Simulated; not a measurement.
# K2Rh4P4, r2SCAN: a self-consistent calculation at fixed positions

Program: an electronic-structure code (development build), plane waves with its own PAW datasets. The cell is strained, with displaced atoms. It was generated, and needn't be a real material.

## Input

Lengths are in Å, energies in eV and positions fractional. Keys for the starting density, mixing and convergence are left out.

```yaml
crystal:
  lattice:
    - [0.029148, 7.913379, 0.023622]
    - [3.969634, 0.014574, 0.009965]
    - [1.975446, 1.965887, -6.63058]
  atoms:
    - { symbol: K, position: [0.976726, 0.998194, 0.002121] }
    - { symbol: K, position: [0.492995, 0.069757, 4.9e-05] }
    - { symbol: Rh, position: [0.349187, 0.246437, 0.536677] }
    - { symbol: Rh, position: [0.902867, 0.245707, 0.488727] }
    - { symbol: Rh, position: [0.11933, 0.767423, 0.481436] }
    - { symbol: Rh, position: [0.636227, 0.721517, 0.495376] }
    - { symbol: P, position: [0.185597, 0.38921, 0.27938] }
    - { symbol: P, position: [0.667692, 0.357262, 0.280019] }
    - { symbol: P, position: [0.299051, 0.6441, 0.74277] }
    - { symbol: P, position: [0.821883, 0.64986, 0.720496] }
kpoints:
  mp_grid: { grid: [3, 5, 3], shift: [0.0, 0.5, 0.0] }
magnetization:
  spin_polarized: false
scf:
  occupations: { method: fermi_dirac }
  lower_state_search: "off"
hamiltonian:
  pseudopotentials: { kind: paw }
  xc: r2scan
basis:
  ecutwfc: 500
```

## Result

- Free energy: -31788.4414 eV per cell, -3178.8441 eV per atom (its zero depends on the PAW datasets)
- Energy extrapolated to zero smearing: -31788.3822 eV per cell
- Valence electrons: 106
- k-points at the start of the run: 23
- Spin: not polarised

Electrons near each atom are the smooth valence density's integral over a sphere (radii in Å: K 1.40, Rh 1.40, P 1.39). The spheres may overlap, only waves up to 11 Å⁻¹ are summed, and the values aren't ionic charges.

| Atom | Electrons |
|---|---|
| K 1 | 7.86 |
| K 2 | 7.86 |
| Rh 3 | 16.28 |
| Rh 4 | 16.39 |
| Rh 5 | 16.45 |
| Rh 6 | 16.22 |
| P 7 | 4.77 |
| P 8 | 4.45 |
| P 9 | 4.48 |
| P 10 | 4.55 |

Long-wave Fourier components of the smooth valence density, as its integral over the cell times exp(-iG·r), in electrons:

| h k l | d, Å | Re | Im |
|---|---|---|---|
| 1 0 0 | 7.596 | 4.98 | -2.22 |
| 0 0 1 | 6.641 | -47.9 | 0.15 |
| 1 0 1 | 5.883 | -2.41 | -0.68 |
| 1 0 -1 | 4.423 | -6.94 | 5.09 |
| 0 1 0 | 3.808 | 4.40 | -2.34 |
| 0 1 1 | 3.798 | 8.79 | -2.00 |
| 2 0 0 | 3.798 | 4.26 | 0.43 |
| 2 0 1 | 3.786 | 1.89 | 2.14 |
| 1 1 1 | 3.524 | 0.36 | 3.63 |
| 1 -1 0 | 3.508 | 6.34 | -2.67 |
| 1 0 2 | 3.414 | 0.75 | 5.57 |
| 0 0 2 | 3.321 | 47.2 | 0.30 |
| 1 1 0 | 3.310 | -0.72 | -0.26 |
| 1 -1 -1 | 3.283 | -6.76 | -4.05 |

This state isn't known to be the ground state.
